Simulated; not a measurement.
# Ca2O10RbTa3, r2SCAN: a self-consistent calculation at fixed positions

Program: an electronic-structure code (development build), plane waves with its own PAW datasets. The cell is strained, with displaced atoms. It was generated, and needn't be a real material.

## Input

Lengths are in Å, energies in eV and positions fractional. Keys for the starting density, mixing and convergence are left out.

```yaml
crystal:
  lattice:
    - [3.834947, 0.003392, -0.003696]
    - [0.003392, 3.782765, -0.009427]
    - [-0.014414, -0.036767, 14.760505]
  atoms:
    - { symbol: Ca, position: [0.531345, 0.467673, 0.150791] }
    - { symbol: Ca, position: [0.501876, 0.505674, 0.86463] }
    - { symbol: O, position: [0.998435, 0.006844, 0.4112] }
    - { symbol: O, position: [0.978348, 0.050993, 0.595484] }
    - { symbol: O, position: [0.994142, 0.483557, 0.256012] }
    - { symbol: O, position: [0.515049, 0.985148, 0.258681] }
    - { symbol: O, position: [0.979018, 0.490311, 0.734453] }
    - { symbol: O, position: [0.500663, 0.021986, 0.741871] }
    - { symbol: O, position: [0.055183, 0.554869, 0.992702] }
    - { symbol: O, position: [0.524616, 0.031386, 0.989259] }
    - { symbol: O, position: [0.980799, 0.998699, 0.13393] }
    - { symbol: O, position: [0.999347, 0.988729, 0.876113] }
    - { symbol: Rb, position: [0.506189, 0.529286, 0.500082] }
    - { symbol: Ta, position: [0.01296, 0.026347, 0.002396] }
    - { symbol: Ta, position: [0.01615, 0.986781, 0.286986] }
    - { symbol: Ta, position: [0.015232, 0.997316, 0.720585] }
kpoints:
  mp_grid: { grid: [5, 5, 2], shift: [0.5, 0.0, 0.5] }
magnetization:
  spin_polarized: false
scf:
  occupations: { method: cold, width: 0.1085 }
  lower_state_search: "off"
hamiltonian:
  pseudopotentials: { kind: paw }
  xc: r2scan
basis:
  ecutwfc: 500
```

## Result

- Free energy: -42462.1727 eV per cell, -2653.8858 eV per atom (its zero depends on the PAW datasets)
- Energy extrapolated to zero smearing: -42462.1727 eV per cell
- Valence electrons: 128
- k-points at the start of the run: 25
- Spin: not polarised

Electrons near each atom are the smooth valence density's integral over a sphere (radii in Å: Ca 1.40, O 0.95, Rb 1.40, Ta 1.40). The spheres may overlap, only waves up to 11 Å⁻¹ are summed, and the values aren't ionic charges.

| Atom | Electrons |
|---|---|
| Ca 1 | 8.46 |
| Ca 2 | 8.38 |
| O 3 | 5.69 |
| O 4 | 5.69 |
| O 5 | 5.90 |
| O 6 | 5.88 |
| O 7 | 5.91 |
| O 8 | 5.88 |
| O 9 | 5.97 |
| O 10 | 5.92 |
| O 11 | 5.80 |
| O 12 | 5.85 |
| Rb 13 | 7.47 |
| Ta 14 | 12.72 |
| Ta 15 | 12.15 |
| Ta 16 | 12.29 |

Long-wave Fourier components of the smooth valence density, as its integral over the cell times exp(-iG·r), in electrons:

| h k l | d, Å | Re | Im |
|---|---|---|---|
| 0 0 1 | 14.760 | 19.2 | 0.03 |
| 0 0 2 | 7.380 | -12.9 | 1.44 |
| 0 0 3 | 4.920 | 8.77 | 3.54 |
| 1 0 0 | 3.835 | 25.9 | 1.17 |
| 0 1 0 | 3.783 | 26.0 | -2.46 |
| 1 0 -1 | 3.713 | -1.07 | -0.98 |
| 1 0 1 | 3.710 | 1.01 | -0.95 |
| 0 0 4 | 3.690 | 24.6 | 6.04 |
| 0 1 -1 | 3.669 | -0.03 | -0.64 |
| 0 1 1 | 3.660 | 1.47 | -0.27 |
| 1 0 -2 | 3.406 | -7.16 | -0.60 |
| 1 0 2 | 3.400 | -2.33 | -2.39 |
| 0 1 -2 | 3.373 | -1.14 | -0.47 |
| 0 1 2 | 3.360 | -7.87 | 1.40 |

This state isn't known to be the ground state.
